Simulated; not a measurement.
# Cl12Sb2Rh2, r2SCAN +U: a self-consistent calculation at fixed positions

Program: an electronic-structure code (development build), plane waves with its own PAW datasets. The cell is a known structure type with other elements put in, at an estimated volume. It was generated, and needn't be a real material.

## Input

Lengths are in Å, energies in eV and positions fractional. Keys for the starting density, mixing and convergence are left out.

```yaml
crystal:
  lattice:
    - [6.232304, 0.0, 0.0]
    - [0.0, 6.232304, 0.0]
    - [0.0, 0.0, 10.447615]
  atoms:
    - { symbol: Cl, position: [0.2159, 0.3517, 0.1557] }
    - { symbol: Cl, position: [0.6483, 0.2159, 0.6557] }
    - { symbol: Cl, position: [0.7841, 0.6483, 0.1557] }
    - { symbol: Cl, position: [0.3517, 0.7841, 0.6557] }
    - { symbol: Cl, position: [0.7841, 0.6483, 0.8443] }
    - { symbol: Cl, position: [0.3517, 0.7841, 0.3443] }
    - { symbol: Cl, position: [0.2159, 0.3517, 0.8443] }
    - { symbol: Cl, position: [0.6483, 0.2159, 0.3443] }
    - { symbol: Sb, position: [0.0, 0.5, 0.0] }
    - { symbol: Sb, position: [0.5, 0.0, 0.5] }
    - { symbol: Rh, position: [0.0, 0.0, 0.25] }
    - { symbol: Rh, position: [0.0, 0.0, 0.75] }
    - { symbol: Cl, position: [0.7871, 0.1959, 0.0] }
    - { symbol: Cl, position: [0.8041, 0.7871, 0.5] }
    - { symbol: Cl, position: [0.2129, 0.8041, 0.0] }
    - { symbol: Cl, position: [0.1959, 0.2129, 0.5] }
kpoints:
  mp_grid: { grid: [3, 3, 2], shift: [0.0, 0.0, 0.0] }
magnetization:
  spin_polarized: false
scf:
  occupations: { method: fermi_dirac }
  lower_state_search: "off"
hamiltonian:
  pseudopotentials: { kind: paw }
  xc: r2scan
  hubbard:
    projectors: all-electron-ortho-atomic
    sites: [{ species: Rh, l: d, u_eff: 3.4 }]
basis:
  ecutwfc: 500
```

## Result

- Free energy: -38834.9722 eV per cell, -2427.1858 eV per atom (its zero depends on the PAW datasets)
- Energy extrapolated to zero smearing: -38834.9720 eV per cell
- Valence electrons: 148
- k-points at the start of the run: 6
- Spin: not polarised

Electrons near each atom are the smooth valence density's integral over a sphere (radii in Å: Cl 1.28, Sb 1.40, Rh 1.40). The spheres may overlap, only waves up to 11 Å⁻¹ are summed, and the values aren't ionic charges.

| Atom | Electrons |
|---|---|
| Cl 1 | 6.28 |
| Cl 2 | 6.28 |
| Cl 3 | 6.28 |
| Cl 4 | 6.28 |
| Cl 5 | 6.28 |
| Cl 6 | 6.28 |
| Cl 7 | 6.28 |
| Cl 8 | 6.28 |
| Sb 9 | 13.50 |
| Sb 10 | 13.50 |
| Rh 11 | 15.66 |
| Rh 12 | 15.66 |
| Cl 13 | 6.27 |
| Cl 14 | 6.27 |
| Cl 15 | 6.27 |
| Cl 16 | 6.27 |

Eigenvalues of the Hubbard occupation matrices (for one spin):

- Rh 11 4d: 0.12 0.99 0.99 0.99 0.99
- Rh 12 4d: 0.12 0.99 0.99 0.99 0.99

Long-wave Fourier components of the smooth valence density, as its integral over the cell times exp(-iG·r), in electrons:

| h k l | d, Å | Re | Im |
|---|---|---|---|
| 0 1 0 | 6.232 | 27.6 | 0.00 |
| 1 0 0 | 6.232 | 27.6 | 0.00 |
| 0 1 1 | 5.352 | -33.1 | 0.00 |
| 0 1 -1 | 5.352 | -33.1 | 0.00 |
| 1 0 1 | 5.352 | 33.1 | 0.00 |
| 1 0 -1 | 5.352 | 33.1 | 0.00 |
| 0 0 2 | 5.224 | 1.01 | 0.00 |
| 1 1 0 | 4.407 | 1.36 | 0.00 |
| 1 -1 0 | 4.407 | 1.36 | 0.00 |
| 1 1 1 | 4.061 | 0.82 | 0.00 |
| 1 1 -1 | 4.061 | 0.82 | 0.00 |
| 1 -1 1 | 4.061 | -0.82 | 0.00 |
| 1 -1 -1 | 4.061 | -0.82 | 0.00 |
| 0 1 2 | 4.003 | -17.6 | 0.00 |

This state isn't known to be the ground state.
